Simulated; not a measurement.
# Na2F4H2, PBEsol: a self-consistent calculation at fixed positions

Program: an electronic-structure code (development build), plane waves with its own PAW datasets. The cell is a slab in vacuum. It was generated, and needn't be a real material.

## Input

Lengths are in Å, energies in eV and positions fractional. Keys for the starting density, mixing and convergence are left out.

```yaml
crystal:
  lattice:
    - [5.099087, 0.0, 0.0]
    - [1.170602, -3.185043, 0.0]
    - [0.0, 0.0, 21.7983165]
  atoms:
    - { symbol: Na, position: [0.993645, 0.131075, 0.39105237] }
    - { symbol: Na, position: [0.128618, 0.553819, 0.52781838] }
    - { symbol: F, position: [0.363037, 0.933138, 0.47297733] }
    - { symbol: F, position: [0.461529, 0.36485, 0.60894763] }
    - { symbol: F, position: [0.807398, 0.663703, 0.44448688] }
    - { symbol: F, position: [0.9436, 0.15896, 0.58340679] }
    - { symbol: H, position: [0.579798, 0.819935, 0.45759353] }
    - { symbol: H, position: [0.70887, 0.229174, 0.59463649] }
kpoints:
  mp_grid: { grid: [4, 6, 1], shift: [0.0, 0.0, 0.0] }
magnetization:
  spin_polarized: false
scf:
  occupations: { method: fermi_dirac }
hamiltonian:
  pseudopotentials: { kind: paw }
  xc: pbesol
basis:
  ecutwfc: 420
```

## Result

- Free energy: -6188.4158 eV per cell, -773.5520 eV per atom (its zero depends on the PAW datasets)
- Energy extrapolated to zero smearing: -6188.3639 eV per cell
- Valence electrons: 48
- k-points at the start of the run: 14
- Spin: not polarised

Electrons near each atom are the smooth valence density's integral over a sphere (radii in Å: Na 1.40, F 0.96, H 0.66). The spheres may overlap, only waves up to 11 Å⁻¹ are summed, and the values aren't ionic charges.

| Atom | Electrons |
|---|---|
| Na 1 | 8.31 |
| Na 2 | 8.37 |
| F 3 | 6.78 |
| F 4 | 6.62 |
| F 5 | 6.78 |
| F 6 | 6.73 |
| H 7 | 1.00 |
| H 8 | 0.78 |

Long-wave Fourier components of the smooth valence density, as its integral over the cell times exp(-iG·r), in electrons:

| h k l | d, Å | Re | Im |
|---|---|---|---|
| 0 0 1 | 21.798 | -42.3 | 0.80 |
| 0 0 2 | 10.899 | 27.7 | -1.17 |
| 0 0 3 | 7.266 | -9.94 | 0.73 |
| 0 0 4 | 5.450 | -4.45 | 0.59 |
| 1 0 0 | 4.786 | 10.0 | -2.45 |
| 1 0 1 | 4.675 | -6.78 | -1.99 |
| 1 0 -1 | 4.675 | -10.8 | 7.58 |
| 1 0 2 | 4.382 | 1.87 | 2.56 |
| 1 0 -2 | 4.382 | 9.04 | -10.1 |
| 0 0 5 | 4.360 | 11.4 | -2.36 |
| 1 0 3 | 3.997 | 3.41 | 2.04 |
| 1 0 -3 | 3.997 | -5.55 | 8.30 |
| 0 0 6 | 3.633 | -10.4 | 3.94 |
| 1 0 4 | 3.596 | -7.72 | -10.4 |

This state isn't known to be the ground state.
